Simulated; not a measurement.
# Li4Ga4S8, LDA: a self-consistent calculation at fixed positions

Program: an electronic-structure code (development build), plane waves with its own PAW datasets. The cell is strained, with displaced atoms. It was generated, and needn't be a real material.

## Input

Lengths are in Å, energies in eV and positions fractional. Keys for the starting density, mixing and convergence are left out.

```yaml
crystal:
  lattice:
    - [6.495013, -0.037062, 0.056244]
    - [-0.044755, 7.769511, 0.042174]
    - [0.05382, 0.03342, 6.190536]
  atoms:
    - { symbol: Li, position: [0.419633, 0.129932, 0.112825] }
    - { symbol: Li, position: [0.594076, 0.858126, 0.62668] }
    - { symbol: Li, position: [0.0915, 0.63446, 0.625752] }
    - { symbol: Li, position: [0.908791, 0.352537, 0.126575] }
    - { symbol: Ga, position: [0.076812, 0.124472, 0.606156] }
    - { symbol: Ga, position: [0.92394, 0.876047, 0.133179] }
    - { symbol: Ga, position: [0.434151, 0.628973, 0.123079] }
    - { symbol: Ga, position: [0.579761, 0.363283, 0.626059] }
    - { symbol: S, position: [0.096008, 0.637966, 0.995359] }
    - { symbol: S, position: [0.911504, 0.353722, 0.515178] }
    - { symbol: S, position: [0.405114, 0.13009, 0.511758] }
    - { symbol: S, position: [0.589979, 0.865205, 0.004772] }
    - { symbol: S, position: [0.066605, 0.126301, 0.995945] }
    - { symbol: S, position: [0.939134, 0.884625, 0.498263] }
    - { symbol: S, position: [0.440242, 0.620042, 0.491616] }
    - { symbol: S, position: [0.575385, 0.38636, 0.004131] }
kpoints:
  mp_grid: { grid: [3, 3, 3], shift: [0.0, 0.5, 0.5] }
magnetization:
  spin_polarized: false
scf:
  occupations: { method: fermi_dirac }
hamiltonian:
  pseudopotentials: { kind: paw }
  xc: lda
basis:
  ecutwfc: 420
```

## Result

- Free energy: -22606.9784 eV per cell, -1412.9362 eV per atom (its zero depends on the PAW datasets)
- Energy extrapolated to zero smearing: -22606.9784 eV per cell
- Valence electrons: 112
- k-points at the start of the run: 14
- Spin: not polarised

Electrons near each atom are the smooth valence density's integral over a sphere (radii in Å: Li 1.40, Ga 1.40, S 1.32). The spheres may overlap, only waves up to 11 Å⁻¹ are summed, and the values aren't ionic charges.

| Atom | Electrons |
|---|---|
| Li 1 | 2.96 |
| Li 2 | 3.06 |
| Li 3 | 3.02 |
| Li 4 | 3.10 |
| Ga 5 | 12.58 |
| Ga 6 | 12.30 |
| Ga 7 | 12.45 |
| Ga 8 | 12.31 |
| S 9 | 5.33 |
| S 10 | 5.46 |
| S 11 | 5.42 |
| S 12 | 5.42 |
| S 13 | 5.38 |
| S 14 | 5.48 |
| S 15 | 5.38 |
| S 16 | 5.41 |

Long-wave Fourier components of the smooth valence density, as the integral over the cell of the density times exp(-iG·r), in electrons:

| h k l | d, Å | Re | Im |
|---|---|---|---|
| 0 1 0 | 7.769 | 1.38 | -0.60 |
| 1 0 0 | 6.494 | -0.15 | 0.97 |
| 0 0 1 | 6.190 | -0.93 | -0.62 |
| 1 -1 0 | 5.011 | 23.9 | 0.31 |
| 1 1 0 | 4.954 | 24.7 | -1.50 |
| 0 1 1 | 4.867 | 16.1 | 18.2 |
| 0 1 -1 | 4.815 | -19.2 | 19.7 |
| 1 0 1 | 4.520 | -1.39 | 0.28 |
| 1 0 -1 | 4.442 | -2.03 | 1.13 |
| 1 -1 1 | 3.907 | 7.34 | 5.62 |
| 1 1 1 | 3.907 | 5.58 | 6.74 |
| 0 2 0 | 3.884 | -4.39 | -0.36 |
| 1 -1 -1 | 3.883 | -8.82 | 10.5 |
| 1 1 -1 | 3.830 | -6.43 | 8.50 |

This state isn't known to be the ground state.
